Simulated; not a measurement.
# Os2Y2Cl4, r2SCAN: a self-consistent calculation at fixed positions

Program: an electronic-structure code (development build), plane waves with its own PAW datasets. The cell is a known structure type with other elements put in, then strained and with its atoms displaced. It was generated, and needn't be a real material.

## Input

Lengths are in Å, energies in eV and positions fractional. Keys for the starting density, mixing and convergence are left out.

```yaml
crystal:
  lattice:
    - [2.221407, 3.584682, 0.042207]
    - [-1.99927, 3.456431, -0.002648]
    - [0.15507, 0.07896, 14.046261]
  atoms:
    - { symbol: Os, position: [0.340859, 0.338329, 0.252208] }
    - { symbol: Os, position: [0.65515, 0.674659, 0.747979] }
    - { symbol: "Y", position: [0.0046, 0.992336, 0.99952] }
    - { symbol: "Y", position: [0.999699, 0.999922, 0.499908] }
    - { symbol: Cl, position: [0.335536, 0.326619, 0.082811] }
    - { symbol: Cl, position: [0.651455, 0.673026, 0.5827] }
    - { symbol: Cl, position: [0.325111, 0.328331, 0.418416] }
    - { symbol: Cl, position: [0.681453, 0.66536, 0.919717] }
kpoints:
  mp_grid: { grid: [5, 5, 2], shift: [0.5, 0.0, 0.0] }
magnetization:
  spin_polarized: false
scf:
  occupations: { method: fermi_dirac }
  lower_state_search: "off"
hamiltonian:
  pseudopotentials: { kind: paw }
  xc: r2scan
basis:
  ecutwfc: 500
```

## Result

- Free energy: -34847.0627 eV per cell, -4355.8828 eV per atom (its zero depends on the PAW datasets)
- Energy extrapolated to zero smearing: -34846.9013 eV per cell
- Valence electrons: 82
- k-points at the start of the run: 26
- Spin: not polarised

Electrons near each atom are the smooth valence density's integral over a sphere (radii in Å: Os 1.40, Y 1.40, Cl 1.28). The spheres may overlap, only waves up to 11 Å⁻¹ are summed, and the values aren't ionic charges.

| Atom | Electrons |
|---|---|
| Os 1 | 14.50 |
| Os 2 | 14.49 |
| Y 3 | 8.94 |
| Y 4 | 8.94 |
| Cl 5 | 6.44 |
| Cl 6 | 6.47 |
| Cl 7 | 6.48 |
| Cl 8 | 6.44 |

Long-wave Fourier components of the smooth valence density, as its integral over the cell times exp(-iG·r), in electrons:

| h k l | d, Å | Re | Im |
|---|---|---|---|
| 0 0 1 | 14.043 | -0.39 | -0.03 |
| 0 0 2 | 7.022 | 2.01 | -0.05 |
| 0 0 3 | 4.681 | 1.14 | 0.05 |
| 1 0 0 | 3.717 | -7.78 | -0.45 |
| 1 0 1 | 3.615 | -24.6 | 0.08 |
| 1 0 -1 | 3.572 | 25.4 | 0.60 |
| 0 1 0 | 3.520 | -6.01 | 0.63 |
| 1 1 0 | 3.515 | -6.15 | 0.23 |
| 0 0 4 | 3.511 | 26.0 | 0.21 |
| 0 1 -1 | 3.424 | 24.8 | -0.46 |
| 1 1 1 | 3.418 | 24.7 | 0.09 |
| 0 1 1 | 3.404 | -24.6 | 0.91 |
| 1 1 -1 | 3.402 | -24.9 | 0.75 |
| 1 0 2 | 3.318 | 18.8 | 0.81 |

This state isn't known to be the ground state.
